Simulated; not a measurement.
# Si2As2Ta2, ωPBEh: a self-consistent calculation at fixed positions

Program: an electronic-structure code (development build), plane waves with its own PAW datasets. The cell is strained, with displaced atoms. It was generated, and needn't be a real material.

## Input

Lengths are in Å, energies in eV and positions fractional. Keys for the starting density, mixing and convergence are left out.

```yaml
crystal:
  lattice:
    - [3.484613, -0.03836, 0.179059]
    - [-0.03836, 3.509729, -0.061134]
    - [0.402077, -0.137275, 7.979416]
  atoms:
    - { symbol: Si, position: [0.977852, 0.009917, 0.99604] }
    - { symbol: Si, position: [0.485899, 0.498439, 0.997051] }
    - { symbol: As, position: [0.503299, 0.996692, 0.617404] }
    - { symbol: As, position: [0.010632, 0.487178, 0.388212] }
    - { symbol: Ta, position: [0.472994, 0.012875, 0.258313] }
    - { symbol: Ta, position: [0.0, 0.52733, 0.742808] }
kpoints:
  mp_grid: { grid: [3, 3, 1], shift: [0, 0, 0] }
magnetization:
  spin_polarized: false
scf:
  occupations: { method: fermi_dirac }
hamiltonian:
  pseudopotentials: { kind: paw }
  xc: wpbeh
basis:
  ecutwfc: 420
```

## Result

The hybrid ran on the mesh above. Its free energy and density were then corrected to a 5×5×3 mesh, by adding the change that a PBE run showed between the two meshes.

- Free energy: -30836.8576 eV per cell, -5139.4763 eV per atom (its zero depends on the PAW datasets)
- Valence electrons: 64
- k-points at the start of the run: 5
- Spin: not polarised

Electrons near each atom are the smooth valence density's integral over a sphere (radii in Å: Si 1.40, As 1.40, Ta 1.40). The spheres may overlap, only waves up to 11 Å⁻¹ are summed, and the values aren't ionic charges.

| Atom | Electrons |
|---|---|
| Si 1 | 3.81 |
| Si 2 | 3.79 |
| As 3 | 14.33 |
| As 4 | 14.36 |
| Ta 5 | 11.28 |
| Ta 6 | 11.33 |

Long-wave Fourier components of the smooth valence density, as its integral over the cell times exp(-iG·r), in electrons:

| h k l | d, Å | Re | Im |
|---|---|---|---|
| 0 0 1 | 7.945 | -15.5 | 0.52 |
| 0 0 2 | 3.973 | -10.1 | 0.19 |
| 0 1 0 | 3.508 | 0.11 | -0.06 |
| 1 0 0 | 3.471 | 0.09 | -1.72 |
| 1 0 1 | 3.305 | -2.05 | 0.95 |
| 0 1 -1 | 3.249 | 2.69 | 0.61 |
| 0 1 1 | 3.170 | -2.31 | 0.33 |
| 1 0 -1 | 3.069 | 1.55 | 0.70 |
| 1 0 2 | 2.755 | 1.48 | 18.7 |
| 0 1 -2 | 2.673 | -1.75 | 16.7 |
| 0 0 3 | 2.648 | 13.1 | -0.47 |
| 0 1 2 | 2.587 | 0.36 | -17.6 |
| 1 0 -2 | 2.492 | -0.35 | -15.7 |
| 1 -1 0 | 2.491 | -26.3 | -0.35 |

This state isn't known to be the ground state.
